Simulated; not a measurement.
# Cu2SFe2O2, PBE: a self-consistent calculation at fixed positions

Program: an electronic-structure code (development build), plane waves with its own PAW datasets. The cell is a crystal's, with a point defect. It was generated, and needn't be a real material.

## Input

Lengths are in Å, energies in eV and positions fractional. Keys for the starting density, mixing and convergence are left out.

```yaml
crystal:
  lattice:
    - [3.800211, -0.001021, 0.031444]
    - [-0.001021, 3.832923, -0.061553]
    - [0.071126, -0.139231, 8.519165]
  atoms:
    - { symbol: Cu, position: [0.711632, 0.222466, 0.47887], spin: 1.0 }
    - { symbol: Cu, position: [0.308078, 0.746758, 0.514039], spin: 1.0 }
    - { symbol: S, position: [0.744686, 0.728254, 0.662763] }
    - { symbol: Fe, position: [0.243124, 0.748996, 0.017944], spin: 4.0 }
    - { symbol: Fe, position: [0.708884, 0.258498, 0.00151], spin: 4.0 }
    - { symbol: O, position: [0.245375, 0.251527, 0.945473] }
    - { symbol: O, position: [0.74256, 0.753511, 0.079658] }
kpoints:
  mp_grid: { grid: [5, 5, 2], shift: [0.0, 0.5, 0.0] }
magnetization:
  spin_polarized: true
scf:
  occupations: { method: fermi_dirac, width: 0.0356 }
hamiltonian:
  pseudopotentials: { kind: paw }
  xc: pbe
basis:
  ecutwfc: 420
```

## Result

- Free energy: -24244.4562 eV per cell, -3463.4937 eV per atom (its zero depends on the PAW datasets)
- Energy extrapolated to zero smearing: -24244.4467 eV per cell
- Valence electrons: 88
- k-points at the start of the run: 26
- Spin: collinear
- Total spin moment of the cell: about 8.0 μB

Electrons near each atom are the smooth valence density's integral over a sphere (radii in Å: Cu 1.40, S 1.32, Fe 1.40, O 0.95). The spheres may overlap, only waves up to 11 Å⁻¹ are summed, and the values aren't ionic charges. The spin moments are the program's own, from other spheres that don't overlap.

| Atom | Electrons | Spin moment, μB |
|---|---|---|
| Cu 1 | 18.30 | 0.01 |
| Cu 2 | 18.61 | 0.01 |
| S 3 | 5.36 | 0.01 |
| Fe 4 | 15.82 | 3.26 |
| Fe 5 | 15.91 | 3.14 |
| O 6 | 5.74 | 0.34 |
| O 7 | 5.70 | 0.35 |

Long-wave Fourier components of the smooth valence density, as its integral over the cell times exp(-iG·r), in electrons:

| h k l | d, Å | Re | Im |
|---|---|---|---|
| 0 0 1 | 8.515 | 1.61 | 1.19 |
| 0 0 2 | 4.258 | 63.0 | -6.51 |
| 0 1 0 | 3.831 | 1.24 | 3.82 |
| 1 0 0 | 3.800 | -12.5 | 3.78 |
| 0 1 -1 | 3.537 | -1.96 | -1.55 |
| 1 0 1 | 3.492 | 9.85 | -2.81 |
| 0 1 1 | 3.452 | -3.55 | -3.11 |
| 1 0 -1 | 3.449 | 3.29 | -2.89 |
| 0 1 -2 | 2.895 | -15.5 | -2.82 |
| 1 0 2 | 2.859 | -10.4 | -1.60 |
| 0 0 3 | 2.838 | -0.57 | -6.13 |
| 1 0 -2 | 2.812 | -10.8 | -2.08 |
| 0 1 2 | 2.803 | 18.2 | -0.94 |
| 1 -1 0 | 2.698 | -36.8 | 0.83 |

This state isn't known to be the ground state.
